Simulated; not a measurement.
# Cu2Al2S4Se, a composed functional: a self-consistent calculation at fixed positions

Program: an electronic-structure code (development build), plane waves with its own PAW datasets. The cell is a crystal's, with a point defect. It was generated, and needn't be a real material.

## Input

Lengths are in Å, energies in eV and positions fractional. Keys for the starting density, mixing and convergence are left out.

```yaml
crystal:
  lattice:
    - [-0.065925, 5.705732, 0.033497]
    - [5.420679, -0.065925, -0.139292]
    - [2.813755, 2.787107, -5.407452]
  atoms:
    - { symbol: Cu, position: [0.992227, 0.982881, 0.018811] }
    - { symbol: Cu, position: [0.740541, 0.243422, 0.506463] }
    - { symbol: Al, position: [0.507511, 0.490815, 0.00246] }
    - { symbol: Al, position: [0.270217, 0.776998, 0.488242] }
    - { symbol: S, position: [0.389775, 0.386748, 0.752792] }
    - { symbol: S, position: [0.604347, 0.112191, 0.257127] }
    - { symbol: S, position: [0.869903, 0.843696, 0.762699] }
    - { symbol: S, position: [0.130905, 0.620058, 0.260826] }
    - { symbol: Se, position: [0.41551, 0.434605, 0.378366] }
kpoints:
  mp_grid: { grid: [4, 4, 4], shift: [0.0, 0.5, 0.0] }
magnetization:
  spin_polarized: false
scf:
  occupations: { method: gaussian, width: 0.0298 }
  lower_state_search: "off"
hamiltonian:
  pseudopotentials: { kind: paw }
  xc: { exchange: r2scan, correlation: pbe }
basis:
  ecutwfc: 500
```

## Result

- Free energy: -23443.7987 eV per cell, -2604.8665 eV per atom (its zero depends on the PAW datasets)
- Energy extrapolated to zero smearing: -23443.7987 eV per cell
- Valence electrons: 84
- k-points at the start of the run: 32
- Spin: not polarised

Electrons near each atom are the smooth valence density's integral over a sphere (radii in Å: Cu 1.40, Al 1.40, S 1.32, Se 1.40). The spheres may overlap, only waves up to 11 Å⁻¹ are summed, and the values aren't ionic charges.

| Atom | Electrons |
|---|---|
| Cu 1 | 18.39 |
| Cu 2 | 18.53 |
| Al 3 | 2.65 |
| Al 4 | 2.54 |
| S 5 | 5.59 |
| S 6 | 5.75 |
| S 7 | 5.48 |
| S 8 | 5.66 |
| Se 9 | 15.88 |

Long-wave Fourier components of the smooth valence density, as its integral over the cell times exp(-iG·r), in electrons:

| h k l | d, Å | Re | Im |
|---|---|---|---|
| 0 0 1 | 5.349 | -10.2 | -11.2 |
| 1 0 0 | 5.057 | 1.53 | 9.39 |
| 1 0 1 | 5.010 | 18.8 | -2.96 |
| 0 1 1 | 4.933 | 20.2 | 26.9 |
| 0 1 0 | 4.735 | 3.18 | -18.1 |
| 1 -1 0 | 3.973 | 12.7 | -0.47 |
| 1 1 1 | 3.882 | 1.79 | -12.0 |
| 1 -1 -1 | 3.261 | 22.2 | -3.55 |
| 1 1 2 | 3.186 | 21.6 | -5.56 |
| 1 -1 1 | 3.123 | 24.6 | -0.51 |
| 1 1 0 | 3.099 | 36.0 | 23.6 |
| 0 1 2 | 3.050 | 17.5 | -26.8 |
| 1 0 -1 | 3.039 | 26.9 | -14.3 |
| 1 0 2 | 3.009 | 20.0 | 2.16 |

This state isn't known to be the ground state.
